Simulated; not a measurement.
# O3PdSr2, r2SCAN: a self-consistent calculation at fixed positions

Program: an electronic-structure code (development build), plane waves with its own PAW datasets. The cell is strained, with displaced atoms. It was generated, and needn't be a real material.

## Input

Lengths are in Å, energies in eV and positions fractional. Keys for the starting density, mixing and convergence are left out.

```yaml
crystal:
  lattice:
    - [-0.001441, 3.507126, -0.042495]
    - [4.058569, -0.001622, 0.016609]
    - [2.001792, 1.829883, -6.514505]
  atoms:
    - { symbol: O, position: [0.984992, 0.503013, 0.007213] }
    - { symbol: Pd, position: [0.004012, 0.00028, 0.00183] }
    - { symbol: O, position: [0.160364, 0.150788, 0.683494] }
    - { symbol: O, position: [0.844869, 0.830304, 0.318815] }
    - { symbol: Sr, position: [0.363739, 0.361093, 0.289693] }
    - { symbol: Sr, position: [0.638989, 0.653297, 0.701337] }
kpoints:
  mp_grid: { grid: [5, 5, 3], shift: [0.5, 0.5, 0.0] }
magnetization:
  spin_polarized: false
scf:
  occupations: { method: cold, width: 0.0318 }
  lower_state_search: "off"
hamiltonian:
  pseudopotentials: { kind: paw }
  xc: r2scan
basis:
  ecutwfc: 500
```

## Result

- Free energy: -15807.5526 eV per cell, -2634.5921 eV per atom (its zero depends on the PAW datasets)
- Energy extrapolated to zero smearing: -15807.5526 eV per cell
- Valence electrons: 56
- k-points at the start of the run: 38
- Spin: not polarised

Electrons near each atom are the smooth valence density's integral over a sphere (radii in Å: O 0.95, Pd 1.40, Sr 1.40). The spheres may overlap, only waves up to 11 Å⁻¹ are summed, and the values aren't ionic charges.

| Atom | Electrons |
|---|---|
| O 1 | 5.73 |
| Pd 2 | 17.55 |
| O 3 | 5.64 |
| O 4 | 5.65 |
| Sr 5 | 8.10 |
| Sr 6 | 8.08 |

Long-wave Fourier components of the smooth valence density, as the integral over the cell of the density times exp(-iG·r), in electrons:

| h k l | d, Å | Re | Im |
|---|---|---|---|
| 0 0 1 | 6.500 | 12.7 | -0.54 |
| 0 1 0 | 3.883 | 6.73 | 0.72 |
| 0 1 1 | 3.865 | 6.99 | 0.58 |
| 1 0 1 | 3.406 | 16.7 | -0.47 |
| 1 0 0 | 3.365 | 15.7 | 0.11 |
| 0 0 2 | 3.250 | 1.99 | -1.10 |
| 0 1 -1 | 2.974 | 6.59 | -1.25 |
| 0 1 2 | 2.950 | 6.60 | -0.09 |
| 1 0 2 | 2.758 | 14.4 | 0.14 |
| 1 0 -1 | 2.694 | 13.7 | 0.25 |
| 1 -1 0 | 2.654 | 22.4 | -1.06 |
| 1 1 1 | 2.652 | 22.4 | -0.43 |
| 1 -1 1 | 2.478 | 0.10 | -0.48 |
| 1 1 2 | 2.467 | 0.12 | -0.53 |

This state isn't known to be the ground state.
